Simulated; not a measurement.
# CaAl2O7, PBE: a self-consistent calculation at fixed positions

Program: an electronic-structure code (development build), plane waves with its own PAW datasets. The cell is a known structure type with other elements put in, then strained and with its atoms displaced. It was generated, and needn't be a real material.

## Input

Lengths are in Å, energies in eV and positions fractional. Keys for the starting density, mixing and convergence are left out.

```yaml
crystal:
  lattice:
    - [5.025236, -0.005299, 0.005524]
    - [-2.517207, 4.327456, -0.015725]
    - [0.007752, -0.021004, 7.047816]
  atoms:
    - { symbol: Ca, position: [0.986086, 0.977105, 0.97764] }
    - { symbol: Al, position: [0.321038, 0.665226, 0.016191] }
    - { symbol: Al, position: [0.646296, 0.298236, 0.003307] }
    - { symbol: O, position: [0.01096, 0.63967, 0.122023] }
    - { symbol: O, position: [0.393238, 0.373899, 0.14409] }
    - { symbol: O, position: [0.658704, 0.046422, 0.147186] }
    - { symbol: O, position: [0.364066, 0.003479, 0.877799] }
    - { symbol: O, position: [0.624134, 0.650418, 0.87785] }
    - { symbol: O, position: [0.965424, 0.342085, 0.816229] }
    - { symbol: O, position: [0.995695, 0.945014, 0.486399] }
kpoints:
  mp_grid: { grid: [4, 4, 3], shift: [0.0, 0.5, 0.5] }
magnetization:
  spin_polarized: false
scf:
  occupations: { method: fermi_dirac }
  lower_state_search: "off"
hamiltonian:
  pseudopotentials: { kind: paw }
  xc: pbe
basis:
  ecutwfc: 420
```

## Result

- Free energy: -6853.1004 eV per cell, -685.3100 eV per atom (its zero depends on the PAW datasets)
- Energy extrapolated to zero smearing: -6852.7834 eV per cell
- Valence electrons: 58
- k-points at the start of the run: 24
- Spin: not polarised

Electrons near each atom are the smooth valence density's integral over a sphere (radii in Å: Ca 1.40, Al 1.40, O 0.95). The spheres may overlap, only waves up to 11 Å⁻¹ are summed, and the values aren't ionic charges.

| Atom | Electrons |
|---|---|
| Ca 1 | 9.76 |
| Al 2 | 4.27 |
| Al 3 | 5.15 |
| O 4 | 5.73 |
| O 5 | 5.60 |
| O 6 | 5.67 |
| O 7 | 5.77 |
| O 8 | 5.67 |
| O 9 | 5.44 |
| O 10 | 5.01 |

Long-wave Fourier components of the smooth valence density, as its integral over the cell times exp(-iG·r), in electrons:

| h k l | d, Å | Re | Im |
|---|---|---|---|
| 0 0 1 | 7.048 | 28.7 | 0.59 |
| 1 -1 0 | 4.349 | 6.25 | -2.56 |
| 1 0 0 | 4.341 | 7.17 | 2.31 |
| 0 1 0 | 4.325 | 8.31 | 1.18 |
| 1 -1 1 | 3.709 | -2.30 | -0.62 |
| 1 0 -1 | 3.698 | -2.24 | -1.00 |
| 0 1 -1 | 3.696 | 0.43 | -0.60 |
| 1 0 1 | 3.694 | -2.62 | 2.96 |
| 1 -1 -1 | 3.693 | 0.66 | -0.84 |
| 0 1 1 | 3.676 | 0.19 | 0.81 |
| 0 0 2 | 3.524 | 7.32 | 1.38 |
| 1 -1 2 | 2.744 | 10.0 | -0.93 |
| 0 1 -2 | 2.740 | 11.5 | 1.63 |
| 1 0 -2 | 2.737 | 7.29 | -1.01 |

This state isn't known to be the ground state.
